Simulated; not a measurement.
# Zn2Se2N4H8, a composed functional: a self-consistent calculation at fixed positions

Program: an electronic-structure code (development build), plane waves with its own PAW datasets. The cell is a slab in vacuum. It was generated, and needn't be a real material.

## Input

Lengths are in Å, energies in eV and positions fractional. Keys for the starting density, mixing and convergence are left out.

```yaml
crystal:
  lattice:
    - [6.748372, 0.0, 0.0]
    - [0.001104, -4.127581, 0.0]
    - [0.0, 0.0, 22.83233696]
  atoms:
    - { symbol: Zn, position: [0.958557, 0.545206, 0.60273822] }
    - { symbol: Zn, position: [0.463951, 0.045792, 0.57109452] }
    - { symbol: Se, position: [0.322305, 0.524745, 0.62772098] }
    - { symbol: Se, position: [0.832154, 0.046507, 0.54716401] }
    - { symbol: "N", position: [0.83558, 0.815164, 0.37877537] }
    - { symbol: "N", position: [0.337305, 0.041316, 0.48927547] }
    - { symbol: H, position: [0.681037, 0.784805, 0.37227902] }
    - { symbol: H, position: [0.193665, 0.062964, 0.49148992] }
    - { symbol: H, position: [0.868151, 0.022818, 0.3949864] }
    - { symbol: H, position: [0.364099, 0.842781, 0.4695967] }
    - { symbol: "N", position: [0.907048, 0.550184, 0.41210959] }
    - { symbol: "N", position: [0.403665, 0.2957, 0.45236986] }
    - { symbol: H, position: [0.037644, 0.539158, 0.40792255] }
    - { symbol: H, position: [0.546005, 0.284825, 0.45795215] }
    - { symbol: H, position: [0.880136, 0.668193, 0.44922942] }
    - { symbol: H, position: [0.376787, 0.180843, 0.4149221] }
kpoints:
  mp_grid: { grid: [3, 4, 1], shift: [0.5, 0.5, 0.0] }
magnetization:
  spin_polarized: false
scf:
  occupations: { method: gaussian, width: 0.0124 }
  lower_state_search: "off"
hamiltonian:
  pseudopotentials: { kind: paw }
  xc: { exchange: b88, correlation: lyp }
efield:
  axis: 3
  dipole_correction: true
basis:
  ecutwfc: 420
```

## Result

- Free energy: -19286.8855 eV per cell, -1205.4303 eV per atom (its zero depends on the PAW datasets)
- Energy extrapolated to zero smearing: -19286.8855 eV per cell
- Valence electrons: 84
- k-points at the start of the run: 6
- Spin: not polarised

Electrons near each atom are the smooth valence density's integral over a sphere (radii in Å: Zn 1.40, Se 1.40, N 1.02, H 0.66). The spheres may overlap, only waves up to 11 Å⁻¹ are summed, and the values aren't ionic charges.

| Atom | Electrons |
|---|---|
| Zn 1 | 11.02 |
| Zn 2 | 11.24 |
| Se 3 | 14.95 |
| Se 4 | 15.02 |
| N 5 | 5.55 |
| N 6 | 5.69 |
| H 7 | 0.90 |
| H 8 | 1.05 |
| H 9 | 1.09 |
| H 10 | 1.11 |
| N 11 | 5.68 |
| N 12 | 5.59 |
| H 13 | 1.26 |
| H 14 | 1.07 |
| H 15 | 1.03 |
| H 16 | 1.03 |

Long-wave Fourier components of the smooth valence density, as its integral over the cell times exp(-iG·r), in electrons:

| h k l | d, Å | Re | Im |
|---|---|---|---|
| 0 0 1 | 22.832 | -70.9 | 17.4 |
| 0 0 2 | 11.416 | 38.4 | -26.8 |
| 0 0 3 | 7.611 | -2.47 | 25.0 |
| 1 0 0 | 6.748 | 0.82 | -0.02 |
| 1 0 1 | 6.472 | 8.76 | -4.97 |
| 1 0 -1 | 6.472 | -9.24 | 2.02 |
| 1 0 2 | 5.809 | -11.8 | 8.75 |
| 1 0 -2 | 5.809 | 8.92 | 0.28 |
| 0 0 4 | 5.708 | -21.7 | -15.1 |
| 1 0 3 | 5.049 | 5.65 | -7.46 |
| 1 0 -3 | 5.049 | 1.95 | -4.47 |
| 0 0 5 | 4.566 | 27.8 | 3.60 |
| 1 0 4 | 4.358 | 5.82 | 0.56 |
| 1 0 -4 | 4.358 | -17.8 | 6.62 |

This state isn't known to be the ground state.
